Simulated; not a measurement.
# Ti6C4Al2, a composed functional: a self-consistent calculation at fixed positions

Program: an electronic-structure code (development build), plane waves with its own PAW datasets. The cell is a slab in vacuum. It was generated, and needn't be a real material.

## Input

Lengths are in Å, energies in eV and positions fractional. Keys for the starting density, mixing and convergence are left out.

```yaml
crystal:
  lattice:
    - [3.282335, 0.0, 0.0]
    - [-0.082481, 18.466421, 0.0]
    - [0.0, 0.0, 12.850157]
  atoms:
    - { symbol: Ti, position: [0.471448, 0.998604, 0.16392] }
    - { symbol: Ti, position: [0.458045, 0.499329, 0.162753] }
    - { symbol: C, position: [0.436557, 0.56611, 0.038306] }
    - { symbol: C, position: [0.955047, 0.068459, 0.088148] }
    - { symbol: C, position: [0.42433, 0.928376, 0.033672] }
    - { symbol: C, position: [0.963358, 0.430687, 0.106524] }
    - { symbol: Ti, position: [0.41018, 0.130642, 0.035223] }
    - { symbol: Ti, position: [0.916815, 0.632694, 0.097261] }
    - { symbol: Ti, position: [0.411029, 0.370448, 0.042778] }
    - { symbol: Ti, position: [0.964523, 0.866838, 0.089446] }
    - { symbol: Al, position: [0.475007, 0.242934, 0.160123] }
    - { symbol: Al, position: [0.48854, 0.740978, 0.165923] }
kpoints:
  mp_grid: { grid: [6, 1, 1], shift: [0.5, 0.5, 0.0] }
magnetization:
  spin_polarized: false
scf:
  occupations: { method: fermi_dirac }
  lower_state_search: "off"
hamiltonian:
  pseudopotentials: { kind: paw }
  xc: { exchange: r2scan, correlation: pbe }
basis:
  ecutwfc: 500
```

## Result

- Free energy: -17097.9623 eV per cell, -1424.8302 eV per atom (its zero depends on the PAW datasets)
- Energy extrapolated to zero smearing: -17097.7422 eV per cell
- Valence electrons: 94
- k-points at the start of the run: 3
- Spin: not polarised

Electrons near each atom are the smooth valence density's integral over a sphere (radii in Å: Ti 1.40, C 1.06, Al 1.40). The spheres may overlap, only waves up to 11 Å⁻¹ are summed, and the values aren't ionic charges.

| Atom | Electrons |
|---|---|
| Ti 1 | 10.72 |
| Ti 2 | 10.96 |
| C 3 | 3.56 |
| C 4 | 3.64 |
| C 5 | 3.58 |
| C 6 | 3.69 |
| Ti 7 | 10.84 |
| Ti 8 | 10.74 |
| Ti 9 | 10.76 |
| Ti 10 | 10.75 |
| Al 11 | 1.76 |
| Al 12 | 1.85 |

Long-wave Fourier components of the smooth valence density, as its integral over the cell times exp(-iG·r), in electrons:

| h k l | d, Å | Re | Im |
|---|---|---|---|
| 0 1 0 | 18.466 | -0.17 | 0.45 |
| 0 0 1 | 12.850 | 70.7 | -49.2 |
| 0 1 1 | 10.548 | 4.49 | -0.43 |
| 0 1 -1 | 10.548 | -3.78 | -2.70 |
| 0 2 0 | 9.233 | 23.6 | -0.01 |
| 0 2 1 | 7.498 | 14.8 | -16.7 |
| 0 2 -1 | 7.498 | 14.5 | 16.8 |
| 0 0 2 | 6.425 | 24.1 | -61.9 |
| 0 3 0 | 6.155 | -0.36 | -0.35 |
| 0 1 2 | 6.068 | 6.70 | -4.37 |
| 0 1 -2 | 6.068 | -3.61 | -7.27 |
| 0 3 1 | 5.551 | 0.30 | -1.61 |
| 0 3 -1 | 5.551 | -1.78 | -0.44 |
| 0 2 2 | 5.274 | -2.98 | -18.2 |

This state isn't known to be the ground state.
